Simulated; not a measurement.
# Pt2Si2Tm, a composed functional +U: a self-consistent calculation at fixed positions

Program: an electronic-structure code (development build), plane waves with its own PAW datasets. The cell is strained, with displaced atoms. It was generated, and needn't be a real material.

## Input

Lengths are in Å, energies in eV and positions fractional. Keys for the starting density, mixing and convergence are left out.

```yaml
crystal:
  lattice:
    - [0.011845, 3.999805, -0.040785]
    - [4.208697, 0.011845, -0.044648]
    - [2.163699, 2.05463, -4.9041]
  atoms:
    - { symbol: Pt, position: [0.754917, 0.244037, 0.501032] }
    - { symbol: Pt, position: [0.261911, 0.746012, 0.496374] }
    - { symbol: Si, position: [0.37721, 0.377358, 0.24127] }
    - { symbol: Si, position: [0.645665, 0.633554, 0.732039] }
    - { symbol: Tm, position: [0.99578, 0.994182, 0.999771] }
kpoints:
  mp_grid: { grid: [5, 5, 4], shift: [0.0, 0.0, 0.0] }
magnetization:
  spin_polarized: false
scf:
  occupations: { method: tetrahedron }
hamiltonian:
  pseudopotentials: { kind: paw }
  xc: { exchange: { rpw86: 0.7, pbe: 0.3 }, correlation: lda }
  hubbard:
    projectors: all-electron-ortho-atomic
    sites: [{ species: Tm, l: f, u_eff: 6.17 }]
basis:
  ecutwfc: 420
```

## Result

- Free energy: -39694.9527 eV per cell, -7938.9905 eV per atom (its zero depends on the PAW datasets)
- Valence electrons: 67
- k-points at the start of the run: 51
- Spin: not polarised

Electrons near each atom are the smooth valence density's integral over a sphere (radii in Å: Pt 1.40, Si 1.40, Tm 1.40). The spheres may overlap, only waves up to 11 Å⁻¹ are summed, and the values aren't ionic charges.

| Atom | Electrons |
|---|---|
| Pt 1 | 17.47 |
| Pt 2 | 17.48 |
| Si 3 | 4.04 |
| Si 4 | 4.23 |
| Tm 5 | 20.93 |

Eigenvalues of the Hubbard occupation matrices (for one spin):

- Tm 5 4f: 0.36 1.00 1.00 1.00 1.00 1.00 1.00

Long-wave Fourier components of the smooth valence density, as its integral over the cell times exp(-iG·r), in electrons:

| h k l | d, Å | Re | Im |
|---|---|---|---|
| 0 0 1 | 4.860 | -10.1 | -0.21 |
| 0 1 1 | 3.892 | 15.4 | 0.56 |
| 0 1 0 | 3.832 | 15.4 | 0.75 |
| 1 0 1 | 3.725 | 15.1 | 0.46 |
| 1 0 0 | 3.672 | 14.6 | 0.67 |
| 1 1 1 | 2.907 | -3.69 | 1.24 |
| 1 -1 0 | 2.891 | -3.56 | 1.56 |
| 0 1 2 | 2.594 | 15.0 | 0.68 |
| 1 0 2 | 2.543 | 15.2 | 0.50 |
| 0 1 -1 | 2.541 | 14.7 | 0.38 |
| 1 1 2 | 2.528 | 32.3 | 0.84 |
| 1 0 -1 | 2.493 | 15.5 | 0.18 |
| 1 -1 -1 | 2.485 | 31.6 | -1.80 |
| 1 -1 1 | 2.484 | 31.7 | -1.47 |

This state isn't known to be the ground state.
